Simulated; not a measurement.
# O8Li4Cu4, PBE +U: a self-consistent calculation at fixed positions

Program: an electronic-structure code (development build), plane waves with its own PAW datasets. The cell is a known structure type with other elements put in, at an estimated volume. It was generated, and needn't be a real material.

## Input

Lengths are in Å, energies in eV and positions fractional. Keys for the starting density, mixing and convergence are left out.

```yaml
crystal:
  lattice:
    - [5.32797858, 0.0, 0.0]
    - [0.0, 5.90569026, 0.0]
    - [0.0, 0.0, 4.45861826]
  atoms:
    - { symbol: O, position: [0.125, 0.172, 0.75] }
    - { symbol: O, position: [0.625, 0.172, 0.75] }
    - { symbol: O, position: [0.375, 0.828, 0.25] }
    - { symbol: O, position: [0.875, 0.828, 0.25] }
    - { symbol: Li, position: [0.125, 0.133, 0.25] }
    - { symbol: Li, position: [0.625, 0.133, 0.25] }
    - { symbol: Li, position: [0.375, 0.867, 0.75] }
    - { symbol: Li, position: [0.875, 0.867, 0.75] }
    - { symbol: O, position: [0.125, 0.582, 0.75] }
    - { symbol: O, position: [0.625, 0.582, 0.75] }
    - { symbol: O, position: [0.375, 0.418, 0.25] }
    - { symbol: O, position: [0.875, 0.418, 0.25] }
    - { symbol: Cu, position: [0.125, 0.6265, 0.25] }
    - { symbol: Cu, position: [0.625, 0.6265, 0.25] }
    - { symbol: Cu, position: [0.375, 0.3735, 0.75] }
    - { symbol: Cu, position: [0.875, 0.3735, 0.75] }
kpoints:
  mp_grid: { grid: [4, 3, 4], shift: [0.5, 0.5, 0.5] }
magnetization:
  spin_polarized: true
scf:
  occupations: { method: fermi_dirac }
hamiltonian:
  pseudopotentials: { kind: paw }
  xc: pbe
  hubbard:
    projectors: all-electron-ortho-atomic
    sites: [{ species: Cu, l: d, u_eff: 3.21 }]
basis:
  ecutwfc: 420
```

## Result

- Free energy: -31850.0467 eV per cell, -1990.6279 eV per atom (its zero depends on the PAW datasets)
- Energy extrapolated to zero smearing: -31849.9544 eV per cell
- Valence electrons: 136
- k-points at the start of the run: 8
- Spin: collinear, with every site's spin moment under 0.01 μB

Electrons near each atom are the smooth valence density's integral over a sphere (radii in Å: O 0.95, Li 1.40, Cu 1.40). The spheres may overlap, only waves up to 11 Å⁻¹ are summed, and the values aren't ionic charges.

| Atom | Electrons |
|---|---|
| O 1 | 5.73 |
| O 2 | 5.73 |
| O 3 | 5.73 |
| O 4 | 5.73 |
| Li 5 | 2.99 |
| Li 6 | 2.99 |
| Li 7 | 2.99 |
| Li 8 | 2.99 |
| O 9 | 5.73 |
| O 10 | 5.73 |
| O 11 | 5.73 |
| O 12 | 5.73 |
| Cu 13 | 20.41 |
| Cu 14 | 20.41 |
| Cu 15 | 20.41 |
| Cu 16 | 20.41 |

Long-wave Fourier components of the smooth valence density, as its integral over the cell times exp(-iG·r), in electrons:

| h k l | d, Å | Re | Im |
|---|---|---|---|
| 0 1 0 | 5.906 | -51.1 | 0.00 |
| 0 1 1 | 3.558 | 45.6 | 0.00 |
| 0 1 -1 | 3.558 | -45.6 | 0.00 |
| 0 2 0 | 2.953 | -2.64 | 0.00 |
| 0 2 1 | 2.462 | -32.8 | 0.00 |
| 0 2 -1 | 2.462 | 32.8 | 0.00 |
| 2 1 0 | 2.428 | 26.2 | 0.00 |
| 2 -1 0 | 2.428 | -26.2 | 0.00 |
| 2 0 1 | 2.287 | -27.8 | 0.00 |
| 2 0 -1 | 2.287 | 27.8 | 0.00 |
| 0 0 2 | 2.229 | -82.2 | 0.00 |
| 2 1 1 | 2.133 | 24.0 | 0.00 |
| 2 1 -1 | 2.133 | -24.0 | 0.00 |
| 2 -1 1 | 2.133 | 24.0 | 0.00 |

This state isn't known to be the ground state.
